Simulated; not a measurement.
# Se3SnCdCu2, LDA: a self-consistent calculation at fixed positions

Program: an electronic-structure code (development build), plane waves with its own PAW datasets. The cell is a crystal's, with a point defect. It was generated, and needn't be a real material.

## Input

Lengths are in Å, energies in eV and positions fractional. Keys for the starting density, mixing and convergence are left out.

```yaml
crystal:
  lattice:
    - [-0.000127, 5.767991, -0.009453]
    - [5.818418, -0.000127, -0.016689]
    - [2.925458, 2.893171, -5.717319]
  atoms:
    - { symbol: Se, position: [0.605947, 0.121888, 0.277634] }
    - { symbol: Se, position: [0.883934, 0.880605, 0.718448] }
    - { symbol: Se, position: [0.131101, 0.60451, 0.271336] }
    - { symbol: Sn, position: [0.506367, 0.508451, 0.002381] }
    - { symbol: Cd, position: [0.993797, 0.999698, 0.009218] }
    - { symbol: Cu, position: [0.752431, 0.242776, 0.501229] }
    - { symbol: Cu, position: [0.263375, 0.744144, 0.501973] }
kpoints:
  mp_grid: { grid: [4, 4, 3], shift: [0.5, 0.0, 0.5] }
magnetization:
  spin_polarized: false
scf:
  occupations: { method: fermi_dirac }
  lower_state_search: "off"
hamiltonian:
  pseudopotentials: { kind: paw }
  xc: lda
basis:
  ecutwfc: 420
```

## Result

- Free energy: -43257.8855 eV per cell, -6179.6979 eV per atom (its zero depends on the PAW datasets)
- Energy extrapolated to zero smearing: -43257.8728 eV per cell
- Valence electrons: 120
- k-points at the start of the run: 24
- Spin: not polarised

Electrons near each atom are the smooth valence density's integral over a sphere (radii in Å: Se 1.40, Sn 1.40, Cd 1.40, Cu 1.40). The spheres may overlap, only waves up to 11 Å⁻¹ are summed, and the values aren't ionic charges.

| Atom | Electrons |
|---|---|
| Se 1 | 15.14 |
| Se 2 | 15.11 |
| Se 3 | 15.12 |
| Sn 4 | 12.34 |
| Cd 5 | 18.66 |
| Cu 6 | 18.44 |
| Cu 7 | 18.39 |

Long-wave Fourier components of the smooth valence density, as its integral over the cell times exp(-iG·r), in electrons:

| h k l | d, Å | Re | Im |
|---|---|---|---|
| 0 0 1 | 5.704 | -12.9 | -14.9 |
| 0 1 1 | 5.195 | -6.96 | 9.38 |
| 0 1 0 | 5.171 | 15.2 | 8.90 |
| 1 0 1 | 5.154 | -4.96 | 9.72 |
| 1 0 0 | 5.141 | 13.5 | 8.74 |
| 1 -1 0 | 4.096 | -19.1 | 4.25 |
| 1 1 1 | 4.096 | 6.14 | -3.01 |
| 1 1 2 | 3.337 | 52.4 | -36.6 |
| 1 -1 -1 | 3.330 | 53.6 | -35.0 |
| 1 -1 1 | 3.325 | 55.6 | 30.7 |
| 1 1 0 | 3.317 | 51.8 | 34.1 |
| 0 1 2 | 3.192 | 2.82 | -10.2 |
| 1 0 2 | 3.180 | 0.17 | -10.2 |
| 0 1 -1 | 3.175 | 11.9 | -8.82 |

This state isn't known to be the ground state.
